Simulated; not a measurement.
# V2O8Yb3, r2SCAN: a self-consistent calculation at fixed positions

Program: an electronic-structure code (development build), plane waves with its own PAW datasets. The system is an isolated atom, molecule or cluster in a periodic box.

## Input

Lengths are in Å, energies in eV and positions fractional. Keys for the starting density, mixing and convergence are left out.

```yaml
crystal:
  lattice:
    - [14.421611, 0.0, 0.0]
    - [0.0, 15.65136, 0.0]
    - [0.0, 0.0, 16.651492]
  atoms:
    - { symbol: V, position: [0.549998763, 0.533553677, 0.398749226] }
    - { symbol: O, position: [0.477324678, 0.597516664, 0.433106399] }
    - { symbol: O, position: [0.560531659, 0.551245391, 0.308721142] }
    - { symbol: O, position: [0.513797244, 0.44326965, 0.412468093] }
    - { symbol: O, position: [0.643544137, 0.53869861, 0.440575483] }
    - { symbol: Yb, position: [0.457432087, 0.328448624, 0.471744206] }
    - { symbol: Yb, position: [0.356455863, 0.671551376, 0.455694583] }
    - { symbol: Yb, position: [0.597192281, 0.653280527, 0.530929998] }
    - { symbol: O, position: [0.543047143, 0.540679939, 0.58648097] }
    - { symbol: V, position: [0.509108221, 0.449265191, 0.60216389] }
    - { symbol: O, position: [0.571245042, 0.384622948, 0.562531156] }
    - { symbol: O, position: [0.411735043, 0.441143062, 0.559075014] }
    - { symbol: O, position: [0.494396645, 0.430765423, 0.691278858] }
kpoints:
  mp_grid: { grid: [1, 1, 1], shift: [0.0, 0.0, 0.0] }
magnetization:
  spin_polarized: false
scf:
  occupations: { method: fermi_dirac }
  lower_state_search: standard
hamiltonian:
  pseudopotentials: { kind: paw }
  xc: r2scan
basis:
  ecutwfc: 500
```

## Result

- Free energy: -51795.9697 eV per cell, -3984.3054 eV per atom (its zero depends on the PAW datasets)
- Energy extrapolated to zero smearing: -51795.6773 eV per cell
- Valence electrons: 146
- k-points at the start of the run: 1
- Spin: not polarised

Electrons near each atom are the smooth valence density's integral over a sphere (radii in Å: V 1.40, O 0.95, Yb 1.40). The spheres may overlap, only waves up to 11 Å⁻¹ are summed, and the values aren't ionic charges.

| Atom | Electrons |
|---|---|
| V 1 | 18.07 |
| O 2 | 5.99 |
| O 3 | 5.87 |
| O 4 | 5.99 |
| O 5 | 5.94 |
| Yb 6 | 22.03 |
| Yb 7 | 22.03 |
| Yb 8 | 22.05 |
| O 9 | 6.00 |
| V 10 | 18.01 |
| O 11 | 5.98 |
| O 12 | 5.85 |
| O 13 | 5.86 |

Long-wave Fourier components of the smooth valence density, as its integral over the cell times exp(-iG·r), in electrons:

| h k l | d, Å | Re | Im |
|---|---|---|---|
| 0 0 1 | 16.651 | -126 | -6.04 |
| 0 1 0 | 15.651 | -104 | 15.2 |
| 1 0 0 | 14.422 | -124 | 1.31 |
| 0 1 1 | 11.404 | 95.5 | -12.0 |
| 0 1 -1 | 11.404 | 77.3 | -18.1 |
| 1 0 1 | 10.901 | 103 | 4.20 |
| 1 0 -1 | 10.901 | 109 | -2.31 |
| 1 1 0 | 10.606 | 88.9 | -12.2 |
| 1 -1 0 | 10.606 | 92.3 | -2.90 |
| 1 1 1 | 8.945 | -80.9 | 4.87 |
| 1 1 -1 | 8.945 | -64.9 | 15.4 |
| 1 -1 1 | 8.945 | -69.8 | 2.65 |
| 1 -1 -1 | 8.945 | -81.5 | -2.59 |
| 0 0 2 | 8.326 | 80.3 | 11.1 |

This state isn't known to be the ground state.
